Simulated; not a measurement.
# Al2Si2Hf, HSE06: a self-consistent calculation at fixed positions

Program: an electronic-structure code (development build), plane waves with its own PAW datasets. The cell is a known structure type with other elements put in, at an estimated volume. It was generated, and needn't be a real material.

## Input

Lengths are in Å, energies in eV and positions fractional. Keys for the starting density, mixing and convergence are left out.

```yaml
crystal:
  lattice:
    - [0.0, 3.881709, 0.0]
    - [3.881709, 0.0, 0.0]
    - [1.940854, 1.940854, -5.007819]
  atoms:
    - { symbol: Al, position: [0.75, 0.25, 0.5] }
    - { symbol: Al, position: [0.25, 0.75, 0.5] }
    - { symbol: Si, position: [0.375, 0.375, 0.25] }
    - { symbol: Si, position: [0.625, 0.625, 0.75] }
    - { symbol: Hf, position: [0.0, 0.0, 0.0] }
kpoints:
  mp_grid: { grid: [3, 3, 2], shift: [0, 0, 0] }
magnetization:
  spin_polarized: false
scf:
  occupations: { method: methfessel_paxton, width: 0.0403 }
hamiltonian:
  pseudopotentials: { kind: paw }
  xc: hse06
basis:
  ecutwfc: 420
```

## Result

The hybrid ran on the mesh above. Its free energy and density were then corrected to a 5×5×4 mesh, by adding the change that a PBE run showed between the two meshes.

- Free energy: -18068.4982 eV per cell, -3613.6996 eV per atom (its zero depends on the PAW datasets)
- Valence electrons: 40
- k-points at the start of the run: 8
- Spin: not polarised

Electrons near each atom are the smooth valence density's integral over a sphere (radii in Å: Al 1.40, Si 1.40, Hf 1.40). The spheres may overlap, only waves up to 11 Å⁻¹ are summed, and the values aren't ionic charges.

| Atom | Electrons |
|---|---|
| Al 1 | 2.86 |
| Al 2 | 2.86 |
| Si 3 | 3.95 |
| Si 4 | 3.95 |
| Hf 5 | 23.81 |

Long-wave Fourier components of the smooth valence density, as its integral over the cell times exp(-iG·r), in electrons:

| h k l | d, Å | Re | Im |
|---|---|---|---|
| 0 0 1 | 5.008 | 18.5 | 0.00 |
| 0 1 0 | 3.619 | 16.9 | 0.00 |
| 0 1 1 | 3.619 | 16.9 | 0.00 |
| 1 0 0 | 3.619 | 16.9 | 0.00 |
| 1 0 1 | 3.619 | 16.9 | 0.00 |
| 1 1 1 | 2.745 | 17.3 | 0.00 |
| 1 -1 0 | 2.745 | 17.3 | 0.00 |
| 0 1 2 | 2.531 | 16.1 | 0.00 |
| 0 1 -1 | 2.531 | 16.1 | 0.00 |
| 1 0 2 | 2.531 | 16.1 | 0.00 |
| 1 0 -1 | 2.531 | 16.1 | 0.00 |
| 0 0 2 | 2.504 | 14.2 | 0.00 |
| 1 1 0 | 2.407 | 14.7 | 0.00 |
| 1 1 2 | 2.407 | 14.7 | 0.00 |

This state isn't known to be the ground state.
